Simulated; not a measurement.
# BeRe, a composed functional: a self-consistent calculation at fixed positions

Program: an electronic-structure code (development build), plane waves with its own PAW datasets. The cell is a known structure type with other elements put in, at an estimated volume. It was generated, and needn't be a real material.

## Input

Lengths are in Å, energies in eV and positions fractional. Keys for the starting density, mixing and convergence are left out.

```yaml
crystal:
  lattice:
    - [2.799254, 0.0, 0.0]
    - [0.0, 2.799254, 0.0]
    - [0.0, 0.0, 2.799254]
  atoms:
    - { symbol: Be, position: [0.0, 0.0, 0.0] }
    - { symbol: Re, position: [0.5, 0.5, 0.5] }
kpoints:
  mp_grid: { grid: [6, 6, 6], shift: [0.5, 0.5, 0.5] }
magnetization:
  spin_polarized: false
scf:
  occupations: { method: fermi_dirac, width: 0.0112 }
  lower_state_search: "off"
hamiltonian:
  pseudopotentials: { kind: paw }
  xc: { exchange: { rpbe: 0.68, slater: 0.32 }, correlation: pbe }
basis:
  ecutwfc: 420
```

## Result

- Free energy: -10856.3555 eV per cell, -5428.1778 eV per atom (its zero depends on the PAW datasets)
- Energy extrapolated to zero smearing: -10856.3541 eV per cell
- Valence electrons: 17
- k-points at the start of the run: 10
- Spin: not polarised

Electrons near each atom are the smooth valence density's integral over a sphere (radii in Å: Be 1.31, Re 1.40). The spheres may overlap, only waves up to 11 Å⁻¹ are summed, and the values aren't ionic charges.

| Atom | Electrons |
|---|---|
| Be 1 | 2.78 |
| Re 2 | 13.96 |

Long-wave Fourier components of the smooth valence density, as its integral over the cell times exp(-iG·r), in electrons:

| h k l | d, Å | Re | Im |
|---|---|---|---|
| 0 0 1 | 2.799 | -7.07 | 0.00 |
| 0 1 0 | 2.799 | -7.07 | 0.00 |
| 1 0 0 | 2.799 | -7.07 | 0.00 |
| 0 1 1 | 1.979 | 4.47 | 0.00 |
| 0 1 -1 | 1.979 | 4.47 | 0.00 |
| 1 0 1 | 1.979 | 4.47 | 0.00 |
| 1 0 -1 | 1.979 | 4.47 | 0.00 |
| 1 1 0 | 1.979 | 4.47 | 0.00 |
| 1 -1 0 | 1.979 | 4.47 | 0.00 |
| 1 1 1 | 1.616 | -2.87 | 0.00 |
| 1 1 -1 | 1.616 | -2.87 | 0.00 |
| 1 -1 1 | 1.616 | -2.87 | 0.00 |
| 1 -1 -1 | 1.616 | -2.87 | 0.00 |
| 0 0 2 | 1.400 | 1.84 | 0.00 |

This state isn't known to be the ground state.
